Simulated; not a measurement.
# Na2W, a composed functional: a self-consistent calculation at fixed positions

Program: an electronic-structure code (development build), plane waves with its own PAW datasets. The cell is a known structure type with other elements put in, at an estimated volume. It was generated, and needn't be a real material.

## Input

Lengths are in Å, energies in eV and positions fractional. Keys for the starting density, mixing and convergence are left out.

```yaml
crystal:
  lattice:
    - [0.0, 3.513485, 0.0]
    - [3.513485, 0.0, 0.0]
    - [1.756742, 1.756742, -4.280017]
  atoms:
    - { symbol: Na, position: [0.3347, 0.3347, 0.3306] }
    - { symbol: Na, position: [0.6653, 0.6653, 0.6694] }
    - { symbol: W, position: [0.0, 0.0, 0.0], spin: 1.0 }
kpoints:
  mp_grid: { grid: [6, 6, 4], shift: [0, 0, 0] }
magnetization:
  spin_polarized: true
scf:
  occupations: { method: gaussian, width: 0.1261 }
hamiltonian:
  pseudopotentials: { kind: paw }
  xc:
    exchange: pbe
    correlation: pbe
    exx: { coeff: 0.383, omega: 0.286 }
basis:
  ecutwfc: 420
```

## Result

- Free energy: -13353.1279 eV per cell, -4451.0426 eV per atom (its zero depends on the PAW datasets)
- Energy extrapolated to zero smearing: -13353.1227 eV per cell
- Valence electrons: 32
- k-points at the start of the run: 47
- Spin: collinear
- Total spin moment of the cell: about 3.8 μB

Electrons near each atom are the smooth valence density's integral over a sphere (radii in Å: Na 1.40, W 1.40). The spheres may overlap, only waves up to 11 Å⁻¹ are summed, and the values aren't ionic charges. The spin moments are the program's own, from other spheres that don't overlap.

| Atom | Electrons | Spin moment, μB |
|---|---|---|
| Na 1 | 8.71 | 0.08 |
| Na 2 | 8.71 | 0.08 |
| W 3 | 12.23 | 2.70 |

Long-wave Fourier components of the smooth valence density, as its integral over the cell times exp(-iG·r), in electrons:

| h k l | d, Å | Re | Im |
|---|---|---|---|
| 0 0 1 | 4.280 | 2.78 | 0.00 |
| 0 1 0 | 3.250 | 0.97 | 0.00 |
| 0 1 1 | 3.250 | 0.98 | 0.00 |
| 1 0 0 | 3.250 | 0.97 | 0.00 |
| 1 0 1 | 3.250 | 0.98 | 0.00 |
| 1 1 1 | 2.484 | 17.8 | 0.00 |
| 1 -1 0 | 2.484 | 17.8 | 0.00 |
| 0 1 -1 | 2.215 | 16.2 | 0.00 |
| 1 0 -1 | 2.215 | 16.2 | 0.00 |
| 0 1 2 | 2.215 | 16.2 | 0.00 |
| 1 0 2 | 2.215 | 16.2 | 0.00 |
| 1 1 0 | 2.149 | -0.93 | 0.00 |
| 1 1 2 | 2.149 | -0.93 | 0.00 |
| 1 -1 1 | 2.149 | -0.93 | 0.00 |

This state isn't known to be the ground state.
